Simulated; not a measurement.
# Er2Sb2Cd2S8, PBEsol: a self-consistent calculation at fixed positions

Program: an electronic-structure code (development build), plane waves with its own PAW datasets. The cell is a known structure type with other elements put in, at an estimated volume. It was generated, and needn't be a real material.

## Input

Lengths are in Å, energies in eV and positions fractional. Keys for the starting density, mixing and convergence are left out.

```yaml
crystal:
  lattice:
    - [-10.29002032, 0.0, 0.0]
    - [0.0, -5.09973575, 3.22300029]
    - [0.0, 5.09973575, 3.22300029]
  atoms:
    - { symbol: Er, position: [0.0, 0.0, 0.0] }
    - { symbol: Er, position: [0.5, 0.0, 0.0] }
    - { symbol: Sb, position: [0.75, 0.72854, 0.29418] }
    - { symbol: Sb, position: [0.25, 0.29418, 0.72854] }
    - { symbol: Cd, position: [0.75, 0.38368, 0.72398] }
    - { symbol: Cd, position: [0.25, 0.72398, 0.38368] }
    - { symbol: S, position: [0.92186, 0.52966, 0.07354] }
    - { symbol: S, position: [0.07814, 0.07354, 0.52966] }
    - { symbol: S, position: [0.57814, 0.52966, 0.07354] }
    - { symbol: S, position: [0.42186, 0.07354, 0.52966] }
    - { symbol: S, position: [0.75, 0.09744, 0.28736] }
    - { symbol: S, position: [0.25, 0.28736, 0.09744] }
    - { symbol: S, position: [0.75, 0.80899, 0.68521] }
    - { symbol: S, position: [0.25, 0.68521, 0.80899] }
kpoints:
  mp_grid: { grid: [2, 4, 4], shift: [0.5, 0.5, 0.5] }
magnetization:
  spin_polarized: false
scf:
  occupations: { method: fermi_dirac }
  lower_state_search: "off"
hamiltonian:
  pseudopotentials: { kind: paw }
  xc: pbesol
basis:
  ecutwfc: 420
```

## Result

- Free energy: -60214.6463 eV per cell, -4301.0462 eV per atom (its zero depends on the PAW datasets)
- Energy extrapolated to zero smearing: -60214.0538 eV per cell
- Valence electrons: 162
- k-points at the start of the run: 6
- Spin: not polarised

Electrons near each atom are the smooth valence density's integral over a sphere (radii in Å: Er 1.40, Sb 1.40, Cd 1.40, S 1.32). The spheres may overlap, only waves up to 11 Å⁻¹ are summed, and the values aren't ionic charges.

| Atom | Electrons |
|---|---|
| Er 1 | 19.92 |
| Er 2 | 19.92 |
| Sb 3 | 13.80 |
| Sb 4 | 13.80 |
| Cd 5 | 18.78 |
| Cd 6 | 18.78 |
| S 7 | 5.44 |
| S 8 | 5.44 |
| S 9 | 5.44 |
| S 10 | 5.44 |
| S 11 | 5.50 |
| S 12 | 5.50 |
| S 13 | 5.48 |
| S 14 | 5.48 |

Long-wave Fourier components of the smooth valence density, as its integral over the cell times exp(-iG·r), in electrons:

| h k l | d, Å | Re | Im |
|---|---|---|---|
| 0 0 1 | 5.449 | 18.7 | 4.88 |
| 0 1 0 | 5.449 | 18.7 | 4.88 |
| 2 0 0 | 5.145 | -29.4 | 0.00 |
| 0 1 -1 | 5.100 | -11.1 | 0.00 |
| 1 0 1 | 4.816 | -0.53 | 7.99 |
| 1 0 -1 | 4.816 | 0.53 | 7.99 |
| 1 1 0 | 4.816 | 0.53 | -7.99 |
| 1 -1 0 | 4.816 | -0.53 | -7.99 |
| 1 1 -1 | 4.569 | -18.4 | 0.00 |
| 1 -1 1 | 4.569 | 18.4 | 0.00 |
| 2 0 1 | 3.741 | 48.6 | -7.32 |
| 2 0 -1 | 3.741 | 48.6 | 7.32 |
| 2 1 0 | 3.741 | 48.6 | -7.32 |
| 2 -1 0 | 3.741 | 48.6 | 7.32 |

This state isn't known to be the ground state.
